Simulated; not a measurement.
# Ca2S2O8, a composed functional: a self-consistent calculation at fixed positions

Program: an electronic-structure code (development build), plane waves with its own PAW datasets. The cell matches entry 9017279 of the Crystallography Open Database, at 1.018 times its volume per atom.

## Input

Lengths are in Å, energies in eV and positions fractional. Keys for the starting density, mixing and convergence are left out.

```yaml
crystal:
  lattice:
    - [-3.53732782, 0.0, 3.18240599]
    - [0.0, -7.06565232, 0.0]
    - [3.53732782, 0.0, 3.18240599]
  atoms:
    - { symbol: Ca, position: [0.3434, 0.75, 0.3434] }
    - { symbol: Ca, position: [0.6566, 0.25, 0.6566] }
    - { symbol: S, position: [0.1581, 0.25, 0.1581] }
    - { symbol: S, position: [0.8419, 0.75, 0.8419] }
    - { symbol: O, position: [0.8539, 0.25, 0.1989] }
    - { symbol: O, position: [0.1989, 0.25, 0.8539] }
    - { symbol: O, position: [0.8011, 0.75, 0.1461] }
    - { symbol: O, position: [0.1461, 0.75, 0.8011] }
    - { symbol: O, position: [0.301, 0.4171, 0.301] }
    - { symbol: O, position: [0.301, 0.0829, 0.301] }
    - { symbol: O, position: [0.699, 0.5829, 0.699] }
    - { symbol: O, position: [0.699, 0.9171, 0.699] }
kpoints:
  mp_grid: { grid: [4, 3, 4], shift: [0.0, 0.5, 0.0] }
magnetization:
  spin_polarized: false
scf:
  occupations: { method: fermi_dirac }
  lower_state_search: "off"
hamiltonian:
  pseudopotentials: { kind: paw }
  xc:
    exchange: { pbe: { weight: 1.0, kappa: 1.044, mu: 0.1521 } }
    correlation: pbesol
basis:
  ecutwfc: 420
```

## Result

- Free energy: -9906.5189 eV per cell, -825.5432 eV per atom (its zero depends on the PAW datasets)
- Energy extrapolated to zero smearing: -9906.5189 eV per cell
- Valence electrons: 80
- k-points at the start of the run: 14
- Spin: not polarised

Electrons near each atom are the smooth valence density's integral over a sphere (radii in Å: Ca 1.40, S 1.32, O 0.95). The spheres may overlap, only waves up to 11 Å⁻¹ are summed, and the values aren't ionic charges.

| Atom | Electrons |
|---|---|
| Ca 1 | 8.40 |
| Ca 2 | 8.40 |
| S 3 | 10.06 |
| S 4 | 10.06 |
| O 5 | 5.93 |
| O 6 | 5.93 |
| O 7 | 5.93 |
| O 8 | 5.93 |
| O 9 | 5.94 |
| O 10 | 5.94 |
| O 11 | 5.94 |
| O 12 | 5.94 |

Long-wave Fourier components of the smooth valence density, as its integral over the cell times exp(-iG·r), in electrons:

| h k l | d, Å | Re | Im |
|---|---|---|---|
| 0 0 1 | 4.732 | -0.87 | 0.00 |
| 1 0 0 | 4.732 | -0.87 | 0.00 |
| 0 1 1 | 3.932 | -5.48 | 0.00 |
| 0 1 -1 | 3.932 | 5.48 | 0.00 |
| 1 1 0 | 3.932 | -5.48 | 0.00 |
| 1 -1 0 | 3.932 | 5.48 | 0.00 |
| 1 0 -1 | 3.537 | 26.9 | 0.00 |
| 0 2 0 | 3.533 | -27.9 | 0.00 |
| 1 0 1 | 3.182 | -3.83 | 0.00 |
| 1 1 1 | 2.902 | -14.4 | 0.00 |
| 1 -1 1 | 2.902 | 14.4 | 0.00 |
| 0 2 1 | 2.831 | -6.98 | 0.00 |
| 0 2 -1 | 2.831 | -6.98 | 0.00 |
| 1 2 0 | 2.831 | -6.98 | 0.00 |

This state isn't known to be the ground state.
